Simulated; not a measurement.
# Cu2Na2Te2, a composed functional: a self-consistent calculation at fixed positions

Program: an electronic-structure code (development build), plane waves with its own PAW datasets. The cell matches entry 7221371 of the Crystallography Open Database, at 1.020 times its volume per atom.

## Input

Lengths are in Å, energies in eV and positions fractional. Keys for the starting density, mixing and convergence are left out.

```yaml
crystal:
  lattice:
    - [4.40935024, 0.0, 0.0]
    - [0.0, 4.40935024, 0.0]
    - [0.0, 0.0, 7.15764388]
  atoms:
    - { symbol: Cu, position: [0.75, 0.25, 0.5] }
    - { symbol: Cu, position: [0.25, 0.75, 0.5] }
    - { symbol: Na, position: [0.25, 0.25, 0.166] }
    - { symbol: Na, position: [0.75, 0.75, 0.834] }
    - { symbol: Te, position: [0.25, 0.25, 0.723] }
    - { symbol: Te, position: [0.75, 0.75, 0.277] }
kpoints:
  mp_grid: { grid: [4, 4, 3], shift: [0.0, 0.0, 0.5] }
magnetization:
  spin_polarized: false
scf:
  occupations: { method: cold, width: 0.056 }
  lower_state_search: "off"
hamiltonian:
  pseudopotentials: { kind: paw }
  xc: { exchange: { rpbe: 0.11, rpw86: 0.89 }, correlation: lda }
basis:
  ecutwfc: 420
```

## Result

- Free energy: -30553.7153 eV per cell, -5092.2859 eV per atom (its zero depends on the PAW datasets)
- Energy extrapolated to zero smearing: -30553.7153 eV per cell
- Valence electrons: 88
- k-points at the start of the run: 12
- Spin: not polarised

Electrons near each atom are the smooth valence density's integral over a sphere (radii in Å: Cu 1.40, Na 1.40, Te 1.40). The spheres may overlap, only waves up to 11 Å⁻¹ are summed, and the values aren't ionic charges.

| Atom | Electrons |
|---|---|
| Cu 1 | 18.49 |
| Cu 2 | 18.49 |
| Na 3 | 8.27 |
| Na 4 | 8.27 |
| Te 5 | 14.25 |
| Te 6 | 14.25 |

Long-wave Fourier components of the smooth valence density, as its integral over the cell times exp(-iG·r), in electrons:

| h k l | d, Å | Re | Im |
|---|---|---|---|
| 0 0 1 | 7.158 | -32.5 | 0.00 |
| 0 1 1 | 3.754 | 9.70 | 0.00 |
| 0 1 -1 | 3.754 | -9.70 | 0.00 |
| 1 0 1 | 3.754 | 9.70 | 0.00 |
| 1 0 -1 | 3.754 | -9.70 | 0.00 |
| 0 0 2 | 3.579 | 3.76 | 0.00 |
| 1 1 0 | 3.118 | -3.27 | 0.00 |
| 1 -1 0 | 3.118 | 3.27 | 0.00 |
| 1 1 1 | 2.858 | -32.2 | 0.00 |
| 1 1 -1 | 2.858 | -32.2 | 0.00 |
| 1 -1 1 | 2.858 | 32.2 | 0.00 |
| 1 -1 -1 | 2.858 | 32.2 | 0.00 |
| 0 1 2 | 2.779 | -16.9 | 0.00 |
| 0 1 -2 | 2.779 | 16.9 | 0.00 |

This state isn't known to be the ground state.
